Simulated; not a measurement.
# PbTiO3, a composed functional: a self-consistent calculation at fixed positions

Program: an electronic-structure code (development build), plane waves with its own PAW datasets. The cell matches entry 2107532 of the Crystallography Open Database, at 0.992 times its volume per atom.

## Input

Lengths are in Å, energies in eV and positions fractional. Keys for the starting density, mixing and convergence are left out.

```yaml
crystal:
  lattice:
    - [3.95704623, 0.0, 0.0]
    - [0.0, 3.95704623, 0.0]
    - [0.0, 0.0, 3.95704623]
  atoms:
    - { symbol: Pb, position: [0.0, 0.0, 0.0] }
    - { symbol: Ti, position: [0.5, 0.5, 0.5], spin: 1.0 }
    - { symbol: O, position: [0.0, 0.5, 0.5] }
    - { symbol: O, position: [0.5, 0.0, 0.5] }
    - { symbol: O, position: [0.5, 0.5, 0.0] }
kpoints:
  mp_grid: { grid: [3, 3, 3], shift: [0, 0, 0] }
magnetization:
  spin_polarized: true
scf:
  occupations: { method: cold, width: 0.2299 }
hamiltonian:
  pseudopotentials: { kind: paw }
  xc:
    exchange: hjs_pbesol
    correlation: pbesol
    exx: { coeff: 0.225, omega: 0.165 }
basis:
  ecutwfc: 420
```

## Result

The hybrid ran on the mesh above. Its free energy and density were then corrected to a 5×5×5 mesh, by adding the change that a PBEsol run showed between the two meshes.

- Free energy: -15964.9072 eV per cell, -3192.9814 eV per atom (its zero depends on the PAW datasets)
- Valence electrons: 44
- k-points at the start of the run: 4
- Spin: collinear, with every site's spin moment under 0.01 μB

Electrons near each atom are the smooth valence density's integral over a sphere (radii in Å: Pb 1.40, Ti 1.40, O 0.95). The spheres may overlap, only waves up to 11 Å⁻¹ are summed, and the values aren't ionic charges.

| Atom | Electrons |
|---|---|
| Pb 1 | 11.74 |
| Ti 2 | 11.75 |
| O 3 | 5.71 |
| O 4 | 5.71 |
| O 5 | 5.71 |

Long-wave Fourier components of the smooth valence density, as its integral over the cell times exp(-iG·r), in electrons:

| h k l | d, Å | Re | Im |
|---|---|---|---|
| 0 0 1 | 3.957 | -4.31 | 0.00 |
| 0 1 0 | 3.957 | -4.31 | 0.00 |
| 1 0 0 | 3.957 | -4.31 | 0.00 |
| 0 1 1 | 2.798 | 9.28 | 0.00 |
| 0 1 -1 | 2.798 | 9.28 | 0.00 |
| 1 0 1 | 2.798 | 9.28 | 0.00 |
| 1 0 -1 | 2.798 | 9.28 | 0.00 |
| 1 1 0 | 2.798 | 9.28 | 0.00 |
| 1 -1 0 | 2.798 | 9.28 | 0.00 |
| 1 1 1 | 2.285 | 10.6 | 0.00 |
| 1 1 -1 | 2.285 | 10.6 | 0.00 |
| 1 -1 1 | 2.285 | 10.6 | 0.00 |
| 1 -1 -1 | 2.285 | 10.6 | 0.00 |
| 0 0 2 | 1.978 | 17.8 | 0.00 |

This state isn't known to be the ground state.
